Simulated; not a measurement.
# SnCoS4Cu2, r2SCAN: a self-consistent calculation at fixed positions

Program: an electronic-structure code (development build), plane waves with its own PAW datasets. The cell is strained, with displaced atoms. It was generated, and needn't be a real material.

## Input

Lengths are in Å, energies in eV and positions fractional. Keys for the starting density, mixing and convergence are left out.

```yaml
crystal:
  lattice:
    - [-0.029376, 5.208414, -0.000516]
    - [5.32511, -0.029376, -0.011591]
    - [2.659455, 2.590035, -5.399204]
  atoms:
    - { symbol: Sn, position: [0.503859, 0.491662, 0.970047] }
    - { symbol: Co, position: [0.008933, 0.001667, 0.991357] }
    - { symbol: S, position: [0.373164, 0.355344, 0.746592] }
    - { symbol: S, position: [0.607944, 0.084918, 0.315345] }
    - { symbol: S, position: [0.871001, 0.911458, 0.698854] }
    - { symbol: S, position: [0.119174, 0.611394, 0.26561] }
    - { symbol: Cu, position: [0.804503, 0.246103, 0.476886] }
    - { symbol: Cu, position: [0.233306, 0.737913, 0.51738] }
kpoints:
  mp_grid: { grid: [4, 4, 4], shift: [0.5, 0.0, 0.0] }
magnetization:
  spin_polarized: true
scf:
  occupations: { method: fermi_dirac }
hamiltonian:
  pseudopotentials: { kind: paw }
  xc: r2scan
basis:
  ecutwfc: 500
```

## Result

- Free energy: -28057.5968 eV per cell, -3507.1996 eV per atom (its zero depends on the PAW datasets)
- Energy extrapolated to zero smearing: -28057.5884 eV per cell
- Valence electrons: 93
- k-points at the start of the run: 32
- Spin: collinear
- Total spin moment of the cell: about 3.0 μB

Electrons near each atom are the smooth valence density's integral over a sphere (radii in Å: Sn 1.40, Co 1.39, S 1.32, Cu 1.40). The spheres may overlap, only waves up to 11 Å⁻¹ are summed, and the values aren't ionic charges. The spin moments are the program's own, from other spheres that don't overlap.

| Atom | Electrons | Spin moment, μB |
|---|---|---|
| Sn 1 | 12.45 | 0.00 |
| Co 2 | 16.33 | 2.28 |
| S 3 | 5.69 | 0.05 |
| S 4 | 5.51 | 0.07 |
| S 5 | 5.85 | 0.04 |
| S 6 | 5.60 | 0.05 |
| Cu 7 | 19.56 | 0.06 |
| Cu 8 | 18.92 | 0.07 |

Long-wave Fourier components of the smooth valence density, as the integral over the cell of the density times exp(-iG·r), in electrons:

| h k l | d, Å | Re | Im |
|---|---|---|---|
| 0 0 1 | 5.393 | -11.9 | 2.44 |
| 0 1 1 | 4.783 | 0.57 | -1.50 |
| 0 1 0 | 4.766 | 4.58 | -1.29 |
| 1 0 1 | 4.691 | 0.75 | -3.38 |
| 1 0 0 | 4.690 | 11.1 | -1.66 |
| 1 -1 0 | 3.744 | -7.60 | 5.06 |
| 1 1 1 | 3.703 | -8.47 | 2.37 |
| 1 -1 -1 | 3.080 | 48.3 | -19.6 |
| 1 -1 1 | 3.071 | 50.5 | 6.73 |
| 1 1 2 | 3.057 | 49.7 | -7.62 |
| 1 1 0 | 3.048 | 48.0 | 8.04 |
| 0 1 2 | 2.986 | 13.4 | -1.35 |
| 0 1 -1 | 2.974 | 6.35 | -0.08 |
| 1 0 2 | 2.959 | 4.18 | -3.24 |

This state isn't known to be the ground state.
